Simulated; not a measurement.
# Ge2Cd2Sr, HSE06: a self-consistent calculation at fixed positions

Program: an electronic-structure code (development build), plane waves with its own PAW datasets. The cell is a known structure type with other elements put in, at an estimated volume. It was generated, and needn't be a real material.

## Input

Lengths are in Å, energies in eV and positions fractional. Keys for the starting density, mixing and convergence are left out.

```yaml
crystal:
  lattice:
    - [0.0, 4.550824, 0.0]
    - [4.550824, 0.0, 0.0]
    - [2.275412, 2.275412, -5.564496]
  atoms:
    - { symbol: Ge, position: [0.38734, 0.38734, 0.22532] }
    - { symbol: Ge, position: [0.61266, 0.61266, 0.77468] }
    - { symbol: Cd, position: [0.75, 0.25, 0.5] }
    - { symbol: Cd, position: [0.25, 0.75, 0.5] }
    - { symbol: Sr, position: [0.0, 0.0, 0.0] }
kpoints:
  mp_grid: { grid: [3, 3, 2], shift: [0, 0, 0] }
magnetization:
  spin_polarized: false
scf:
  occupations: { method: fermi_dirac }
hamiltonian:
  pseudopotentials: { kind: paw }
  xc: hse06
basis:
  ecutwfc: 420
```

## Result

The hybrid ran on the mesh above. Its free energy and density were then corrected to a 4×4×3 mesh, by adding the change that a PBE run showed between the two meshes.

- Free energy: -28656.2306 eV per cell, -5731.2461 eV per atom (its zero depends on the PAW datasets)
- Valence electrons: 78
- k-points at the start of the run: 8
- Spin: not polarised

Electrons near each atom are the smooth valence density's integral over a sphere (radii in Å: Ge 1.40, Cd 1.40, Sr 1.40). The spheres may overlap, only waves up to 11 Å⁻¹ are summed, and the values aren't ionic charges.

| Atom | Electrons |
|---|---|
| Ge 1 | 12.98 |
| Ge 2 | 12.98 |
| Cd 3 | 18.84 |
| Cd 4 | 18.84 |
| Sr 5 | 7.99 |

Long-wave Fourier components of the smooth valence density, as its integral over the cell times exp(-iG·r), in electrons:

| h k l | d, Å | Re | Im |
|---|---|---|---|
| 0 0 1 | 5.564 | -23.7 | 0.00 |
| 0 1 0 | 4.212 | -11.0 | 0.00 |
| 0 1 1 | 4.212 | -11.0 | 0.00 |
| 1 0 0 | 4.212 | -11.0 | 0.00 |
| 1 0 1 | 4.212 | -11.0 | 0.00 |
| 1 1 1 | 3.218 | -3.17 | 0.00 |
| 1 -1 0 | 3.218 | -3.17 | 0.00 |
| 0 1 2 | 2.875 | 14.3 | 0.00 |
| 0 1 -1 | 2.875 | 14.3 | 0.00 |
| 1 0 2 | 2.875 | 14.3 | 0.00 |
| 1 0 -1 | 2.875 | 14.3 | 0.00 |
| 1 1 0 | 2.786 | 32.6 | 0.00 |
| 1 1 2 | 2.786 | 32.6 | 0.00 |
| 1 -1 1 | 2.786 | 32.6 | 0.00 |

This state isn't known to be the ground state.
